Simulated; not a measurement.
# N8, HSE06: a self-consistent calculation at fixed positions

Program: an electronic-structure code (development build), plane waves with its own PAW datasets. The cell is strained, with displaced atoms. It was generated, and needn't be a real material.

## Input

Lengths are in Å, energies in eV and positions fractional. Keys for the starting density, mixing and convergence are left out.

```yaml
crystal:
  lattice:
    - [5.57701634, 0.00069222, -0.00100983]
    - [0.00069222, 5.57445715, 0.00095875]
    - [-0.00100983, 0.00095875, 5.57516371]
  atoms:
    - { symbol: "N", position: [0.05483494, 0.05815695, 0.04026874] }
    - { symbol: "N", position: [0.43668591, 0.95661658, 0.54660928] }
    - { symbol: "N", position: [0.56655854, 0.43204252, 0.94160154] }
    - { symbol: "N", position: [0.94959211, 0.55014445, 0.45457642] }
    - { symbol: "N", position: [0.95147922, 0.94933374, 0.95400135] }
    - { symbol: "N", position: [0.54342772, 0.04884443, 0.44593379] }
    - { symbol: "N", position: [0.44176172, 0.54841119, 0.050156] }
    - { symbol: "N", position: [0.05628964, 0.44017944, 0.54743789] }
kpoints:
  mp_grid: { grid: [2, 2, 2], shift: [0, 0, 0] }
magnetization:
  spin_polarized: false
scf:
  occupations: { method: fermi_dirac }
hamiltonian:
  pseudopotentials: { kind: paw }
  xc: hse06
basis:
  ecutwfc: 420
```

## Result

The hybrid ran on the mesh above. Its free energy and density were then corrected to a 3×3×3 mesh, by adding the change that a PBE run showed between the two meshes.

- Free energy: -3066.6523 eV per cell, -383.3315 eV per atom (its zero depends on the PAW datasets)
- Valence electrons: 40
- k-points at the start of the run: 8
- Spin: not polarised

Electrons near each atom are the smooth valence density's integral over a sphere (radii in Å: N 1.02). The spheres may overlap, only waves up to 11 Å⁻¹ are summed, and the values aren't ionic charges.

| Atom | Electrons |
|---|---|
| N 1 | 6.09 |
| N 2 | 6.09 |
| N 3 | 5.43 |
| N 4 | 5.95 |
| N 5 | 6.09 |
| N 6 | 6.09 |
| N 7 | 5.43 |
| N 8 | 5.95 |

Long-wave Fourier components of the smooth valence density, as its integral over the cell times exp(-iG·r), in electrons:

| h k l | d, Å | Re | Im |
|---|---|---|---|
| 1 0 0 | 5.577 | 0.26 | -0.62 |
| 0 0 1 | 5.575 | -0.04 | 0.22 |
| 0 1 0 | 5.574 | 0.30 | -1.09 |
| 1 0 -1 | 3.944 | 0.44 | 0.33 |
| 1 1 0 | 3.943 | -0.30 | -0.36 |
| 0 1 1 | 3.943 | 0.47 | -0.40 |
| 1 0 1 | 3.942 | 0.23 | 0.81 |
| 1 -1 0 | 3.942 | -0.39 | -0.78 |
| 0 1 -1 | 3.941 | -0.08 | -0.12 |
| 1 -1 -1 | 3.220 | 22.4 | -0.34 |
| 1 1 -1 | 3.219 | 23.2 | -0.13 |
| 1 1 1 | 3.219 | 23.6 | 0.79 |
| 1 -1 1 | 3.218 | 23.3 | 0.25 |
| 2 0 0 | 2.788 | 18.5 | 0.00 |

This state isn't known to be the ground state.
